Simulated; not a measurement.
# La2Co2AlC, PBE: a self-consistent calculation at fixed positions

Program: an electronic-structure code (development build), plane waves with its own PAW datasets. The cell is strained, with displaced atoms. It was generated, and needn't be a real material.

## Input

Lengths are in Å, energies in eV and positions fractional. Keys for the starting density, mixing and convergence are left out.

```yaml
crystal:
  lattice:
    - [-2.116465, 3.134473, 4.577535]
    - [4.246134, 0.001638, 0.004976]
    - [2.118859, 3.034635, -4.509265]
  atoms:
    - { symbol: La, position: [0.166166, 0.672763, 0.813371] }
    - { symbol: La, position: [0.801591, 0.25588, 0.185696] }
    - { symbol: Co, position: [0.259052, 0.001941, 0.279166] }
    - { symbol: Co, position: [0.716631, 0.033706, 0.716427] }
    - { symbol: Al, position: [0.48121, 0.481948, 0.486791] }
    - { symbol: C, position: [0.98787, 0.977176, 0.991466] }
kpoints:
  mp_grid: { grid: [4, 5, 4], shift: [0.0, 0.0, 0.0] }
magnetization:
  spin_polarized: false
scf:
  occupations: { method: fermi_dirac }
  lower_state_search: "off"
hamiltonian:
  pseudopotentials: { kind: paw }
  xc: pbe
basis:
  ecutwfc: 420
```

## Result

- Free energy: -23542.6857 eV per cell, -3923.7809 eV per atom (its zero depends on the PAW datasets)
- Energy extrapolated to zero smearing: -23542.6149 eV per cell
- Valence electrons: 63
- k-points at the start of the run: 42
- Spin: not polarised

Electrons near each atom are the smooth valence density's integral over a sphere (radii in Å: La 1.40, Co 1.39, Al 1.40, C 1.06). The spheres may overlap, only waves up to 11 Å⁻¹ are summed, and the values aren't ionic charges.

| Atom | Electrons |
|---|---|
| La 1 | 8.25 |
| La 2 | 8.24 |
| Co 3 | 17.18 |
| Co 4 | 17.23 |
| Al 5 | 2.19 |
| C 6 | 4.15 |

Long-wave Fourier components of the smooth valence density, as its integral over the cell times exp(-iG·r), in electrons:

| h k l | d, Å | Re | Im |
|---|---|---|---|
| 1 0 0 | 5.157 | 3.73 | 0.36 |
| 0 0 1 | 5.052 | 1.42 | -0.03 |
| 1 0 -1 | 4.545 | 25.3 | 1.07 |
| 0 1 0 | 3.851 | 26.7 | -3.55 |
| 1 -1 -1 | 3.844 | 23.4 | 5.45 |
| 0 1 1 | 3.499 | -8.85 | -1.29 |
| 1 -1 0 | 3.496 | -12.5 | -0.14 |
| 1 0 1 | 3.084 | -12.8 | -0.87 |
| 1 1 0 | 2.792 | 6.87 | 2.30 |
| 2 -1 -1 | 2.786 | 2.45 | -1.16 |
| 0 1 -1 | 2.757 | 0.82 | 2.26 |
| 1 -1 -2 | 2.753 | 2.53 | -1.53 |
| 2 0 -1 | 2.744 | -6.10 | -1.33 |
| 1 0 -2 | 2.696 | -10.4 | -0.94 |

This state isn't known to be the ground state.
